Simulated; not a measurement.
# HgSnCu2S4, r2SCAN: a self-consistent calculation at fixed positions

Program: an electronic-structure code (development build), plane waves with its own PAW datasets. The cell is strained, with displaced atoms. It was generated, and needn't be a real material.

## Input

Lengths are in Å, energies in eV and positions fractional. Keys for the starting density, mixing and convergence are left out.

```yaml
crystal:
  lattice:
    - [0.221429, 5.857722, 0.009704]
    - [5.586823, 0.221429, -0.177476]
    - [3.076838, 3.030132, -5.366428]
  atoms:
    - { symbol: Hg, position: [0.022268, 0.034231, 0.980005] }
    - { symbol: Sn, position: [0.484408, 0.486315, 0.021546] }
    - { symbol: Cu, position: [0.209264, 0.724974, 0.518915] }
    - { symbol: Cu, position: [0.737791, 0.232939, 0.515797] }
    - { symbol: S, position: [0.598026, 0.615968, 0.25826] }
    - { symbol: S, position: [0.378984, 0.8839, 0.71848] }
    - { symbol: S, position: [0.138172, 0.125842, 0.268534] }
    - { symbol: S, position: [0.924163, 0.376279, 0.737222] }
kpoints:
  mp_grid: { grid: [4, 4, 4], shift: [0.0, 0.5, 0.0] }
magnetization:
  spin_polarized: false
scf:
  occupations: { method: fermi_dirac }
  lower_state_search: "off"
hamiltonian:
  pseudopotentials: { kind: paw }
  xc: r2scan
basis:
  ecutwfc: 500
```

## Result

- Free energy: -36753.2052 eV per cell, -4594.1506 eV per atom (its zero depends on the PAW datasets)
- Energy extrapolated to zero smearing: -36753.2019 eV per cell
- Valence electrons: 96
- k-points at the start of the run: 32
- Spin: not polarised

Electrons near each atom are the smooth valence density's integral over a sphere (radii in Å: Hg 1.40, Sn 1.40, Cu 1.40, S 1.32). The spheres may overlap, only waves up to 11 Å⁻¹ are summed, and the values aren't ionic charges.

| Atom | Electrons |
|---|---|
| Hg 1 | 18.88 |
| Sn 2 | 12.31 |
| Cu 3 | 18.91 |
| Cu 4 | 18.40 |
| S 5 | 5.38 |
| S 6 | 5.40 |
| S 7 | 5.53 |
| S 8 | 5.84 |

Long-wave Fourier components of the smooth valence density, as its integral over the cell times exp(-iG·r), in electrons:

| h k l | d, Å | Re | Im |
|---|---|---|---|
| 0 0 1 | 5.274 | -8.45 | 4.27 |
| 1 0 0 | 5.128 | 8.45 | -4.76 |
| 1 0 1 | 5.097 | 3.21 | 2.35 |
| 0 1 1 | 5.059 | 5.44 | -0.70 |
| 0 1 0 | 4.796 | 4.24 | -4.87 |
| 1 1 1 | 4.196 | -7.05 | -9.54 |
| 1 -1 0 | 3.883 | -7.46 | 1.27 |
| 1 1 2 | 3.356 | 52.6 | 12.5 |
| 1 1 0 | 3.216 | 48.4 | -5.74 |
| 1 -1 -1 | 3.204 | 52.1 | 16.3 |
| 0 1 2 | 3.063 | 5.31 | 2.02 |
| 1 -1 1 | 3.055 | 49.5 | -11.3 |
| 1 0 -1 | 3.023 | 1.45 | -6.53 |
| 1 0 2 | 3.003 | 6.30 | 4.18 |

This state isn't known to be the ground state.
